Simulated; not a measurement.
# Sn2Lu2Au2, r2SCAN: a self-consistent calculation at fixed positions

Program: an electronic-structure code (development build), plane waves with its own PAW datasets. The cell is a known structure type with other elements put in, then strained and with its atoms displaced. It was generated, and needn't be a real material.

## Input

Lengths are in Å, energies in eV and positions fractional. Keys for the starting density, mixing and convergence are left out.

```yaml
crystal:
  lattice:
    - [4.682456, 0.04175, 0.046051]
    - [-2.305072, 4.073499, -0.026413]
    - [0.071854, -0.006103, 7.378909]
  atoms:
    - { symbol: Sn, position: [0.387273, 0.695328, 0.271392] }
    - { symbol: Sn, position: [0.692454, 0.30444, 0.795905] }
    - { symbol: Lu, position: [0.02881, 0.997737, 0.971171] }
    - { symbol: Lu, position: [0.980509, 0.993722, 0.511605] }
    - { symbol: Au, position: [0.357942, 0.67109, 0.703218] }
    - { symbol: Au, position: [0.696296, 0.328209, 0.173129] }
kpoints:
  mp_grid: { grid: [5, 5, 3], shift: [0.5, 0.0, 0.5] }
magnetization:
  spin_polarized: false
scf:
  occupations: { method: fermi_dirac }
  lower_state_search: "off"
hamiltonian:
  pseudopotentials: { kind: paw }
  xc: r2scan
basis:
  ecutwfc: 500
```

## Result

- Free energy: -67895.7631 eV per cell, -11315.9605 eV per atom (its zero depends on the PAW datasets)
- Energy extrapolated to zero smearing: -67895.7429 eV per cell
- Valence electrons: 116
- k-points at the start of the run: 38
- Spin: not polarised

Electrons near each atom are the smooth valence density's integral over a sphere (radii in Å: Sn 1.40, Lu 1.40, Au 1.40). The spheres may overlap, only waves up to 11 Å⁻¹ are summed, and the values aren't ionic charges.

| Atom | Electrons |
|---|---|
| Sn 1 | 12.32 |
| Sn 2 | 12.47 |
| Lu 3 | 22.81 |
| Lu 4 | 22.74 |
| Au 5 | 17.96 |
| Au 6 | 17.96 |

Long-wave Fourier components of the smooth valence density, as the integral over the cell of the density times exp(-iG·r), in electrons:

| h k l | d, Å | Re | Im |
|---|---|---|---|
| 0 0 1 | 7.378 | 4.64 | 6.65 |
| 1 0 0 | 4.095 | 14.0 | 4.17 |
| 0 1 0 | 4.094 | 19.1 | 1.04 |
| 1 -1 0 | 4.033 | 12.4 | 3.42 |
| 0 0 2 | 3.689 | 0.17 | -7.13 |
| 1 0 1 | 3.606 | 7.32 | 11.1 |
| 0 1 -1 | 3.583 | 2.91 | -17.6 |
| 0 1 1 | 3.577 | -6.48 | -8.76 |
| 1 -1 1 | 3.566 | -10.4 | -12.0 |
| 1 0 -1 | 3.556 | -7.19 | 2.16 |
| 1 -1 -1 | 3.513 | 0.78 | -20.3 |
| 1 0 2 | 2.763 | 48.8 | 6.27 |
| 1 -1 2 | 2.747 | 46.9 | -0.34 |
| 0 1 -2 | 2.743 | 43.4 | -10.8 |

This state isn't known to be the ground state.
